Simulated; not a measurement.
# Rb2InAgBr6, a composed functional: a self-consistent calculation at fixed positions

Program: an electronic-structure code (development build), plane waves with its own PAW datasets. The cell is a known structure type with other elements put in, at an estimated volume. It was generated, and needn't be a real material.

## Input

Lengths are in Å, energies in eV and positions fractional. Keys for the starting density, mixing and convergence are left out.

```yaml
crystal:
  lattice:
    - [0.0, 5.349192, 5.349192]
    - [5.349192, 0.0, 5.349192]
    - [5.349192, 5.349192, 0.0]
  atoms:
    - { symbol: Rb, position: [0.25, 0.25, 0.25] }
    - { symbol: Rb, position: [0.75, 0.75, 0.75] }
    - { symbol: In, position: [0.0, 0.0, 0.0] }
    - { symbol: Ag, position: [0.5, 0.5, 0.5] }
    - { symbol: Br, position: [0.76021, 0.23979, 0.23979] }
    - { symbol: Br, position: [0.23979, 0.76021, 0.23979] }
    - { symbol: Br, position: [0.23979, 0.76021, 0.76021] }
    - { symbol: Br, position: [0.76021, 0.23979, 0.76021] }
    - { symbol: Br, position: [0.23979, 0.23979, 0.76021] }
    - { symbol: Br, position: [0.76021, 0.76021, 0.23979] }
kpoints:
  mp_grid: { grid: [3, 3, 3], shift: [0.0, 0.0, 0.0] }
magnetization:
  spin_polarized: false
scf:
  occupations: { method: fermi_dirac }
  lower_state_search: "off"
hamiltonian:
  pseudopotentials: { kind: paw }
  xc: { exchange: slater, correlation: pbe }
basis:
  ecutwfc: 420
```

## Result

- Free energy: -34999.1860 eV per cell, -3499.9186 eV per atom (its zero depends on the PAW datasets)
- Energy extrapolated to zero smearing: -34999.1748 eV per cell
- Valence electrons: 92
- k-points at the start of the run: 4
- Spin: not polarised

Electrons near each atom are the smooth valence density's integral over a sphere (radii in Å: Rb 1.40, In 1.40, Ag 1.40, Br 1.40). The spheres may overlap, only waves up to 11 Å⁻¹ are summed, and the values aren't ionic charges.

| Atom | Electrons |
|---|---|
| Rb 1 | 7.41 |
| Rb 2 | 7.41 |
| In 3 | 11.63 |
| Ag 4 | 17.91 |
| Br 5 | 6.07 |
| Br 6 | 6.07 |
| Br 7 | 6.07 |
| Br 8 | 6.07 |
| Br 9 | 6.07 |
| Br 10 | 6.07 |

Long-wave Fourier components of the smooth valence density, as its integral over the cell times exp(-iG·r), in electrons:

| h k l | d, Å | Re | Im |
|---|---|---|---|
| 0 0 1 | 6.177 | -3.77 | 0.00 |
| 0 1 0 | 6.177 | -3.77 | 0.00 |
| 1 0 0 | 6.177 | -3.77 | 0.00 |
| 1 1 1 | 6.177 | -3.77 | 0.00 |
| 0 1 1 | 5.349 | 24.3 | 0.00 |
| 1 0 1 | 5.349 | 24.3 | 0.00 |
| 1 1 0 | 5.349 | 24.3 | 0.00 |
| 1 2 1 | 3.782 | 25.9 | 0.00 |
| 2 1 1 | 3.782 | 25.9 | 0.00 |
| 0 1 -1 | 3.782 | 25.9 | 0.00 |
| 1 0 -1 | 3.782 | 25.9 | 0.00 |
| 1 1 2 | 3.782 | 25.9 | 0.00 |
| 1 -1 0 | 3.782 | 25.9 | 0.00 |
| 0 2 1 | 3.226 | -5.72 | 0.00 |

This state isn't known to be the ground state.
